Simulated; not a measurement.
# B6Si, a composed functional: a self-consistent calculation at fixed positions

Program: an electronic-structure code (development build), plane waves with its own PAW datasets. The cell is a known structure type with other elements put in, at an estimated volume, with no exact symmetry. It was generated, and needn't be a real material.

## Input

Lengths are in Å, energies in eV and positions fractional. Keys for the starting density, mixing and convergence are left out.

```yaml
crystal:
  lattice:
    - [4.18575598, 0.07005137, -0.02581964]
    - [0.07005137, 4.25531312, -0.06343381]
    - [-0.02581964, -0.06343381, 4.18837053]
  atoms:
    - { symbol: B, position: [0.214038, 0.459966, 0.484231] }
    - { symbol: B, position: [0.486708, 0.231993, 0.496261] }
    - { symbol: B, position: [0.784122, 0.497242, 0.500472] }
    - { symbol: B, position: [0.525043, 0.786909, 0.513875] }
    - { symbol: B, position: [0.50166, 0.513061, 0.215798] }
    - { symbol: B, position: [0.501413, 0.495746, 0.772861] }
    - { symbol: Si, position: [0.955878, 0.032197, 0.998386] }
kpoints:
  mp_grid: { grid: [4, 4, 4], shift: [0.5, 0.0, 0.0] }
magnetization:
  spin_polarized: false
scf:
  occupations: { method: fermi_dirac }
  lower_state_search: "off"
hamiltonian:
  pseudopotentials: { kind: paw }
  xc: { exchange: rpbe, correlation: vwn5 }
basis:
  ecutwfc: 420
```

## Result

- Free energy: -1614.5604 eV per cell, -230.6515 eV per atom (its zero depends on the PAW datasets)
- Energy extrapolated to zero smearing: -1614.5588 eV per cell
- Valence electrons: 22
- k-points at the start of the run: 32
- Spin: not polarised

Electrons near each atom are the smooth valence density's integral over a sphere (radii in Å: B 1.15, Si 1.40). The spheres may overlap, only waves up to 11 Å⁻¹ are summed, and the values aren't ionic charges.

| Atom | Electrons |
|---|---|
| B 1 | 3.70 |
| B 2 | 3.90 |
| B 3 | 3.75 |
| B 4 | 3.48 |
| B 5 | 3.61 |
| B 6 | 3.74 |
| Si 7 | 2.45 |

Long-wave Fourier components of the smooth valence density, as its integral over the cell times exp(-iG·r), in electrons:

| h k l | d, Å | Re | Im |
|---|---|---|---|
| 0 1 0 | 4.252 | -5.78 | -0.88 |
| 0 0 1 | 4.187 | -5.72 | -0.02 |
| 1 0 0 | 4.184 | -5.61 | 0.69 |
| 1 1 0 | 3.033 | 2.12 | -0.09 |
| 0 1 -1 | 3.029 | 2.85 | 0.18 |
| 1 0 -1 | 2.977 | 2.73 | 0.27 |
| 1 0 1 | 2.942 | 2.35 | -0.03 |
| 0 1 1 | 2.940 | 2.60 | 0.47 |
| 1 -1 0 | 2.934 | 3.12 | 0.42 |
| 1 1 -1 | 2.491 | 2.12 | -0.04 |
| 1 1 1 | 2.422 | 2.10 | 0.07 |
| 1 -1 1 | 2.417 | 1.05 | 0.22 |
| 1 -1 -1 | 2.389 | 0.78 | 0.16 |
| 0 2 0 | 2.126 | 1.51 | 0.43 |

This state isn't known to be the ground state.
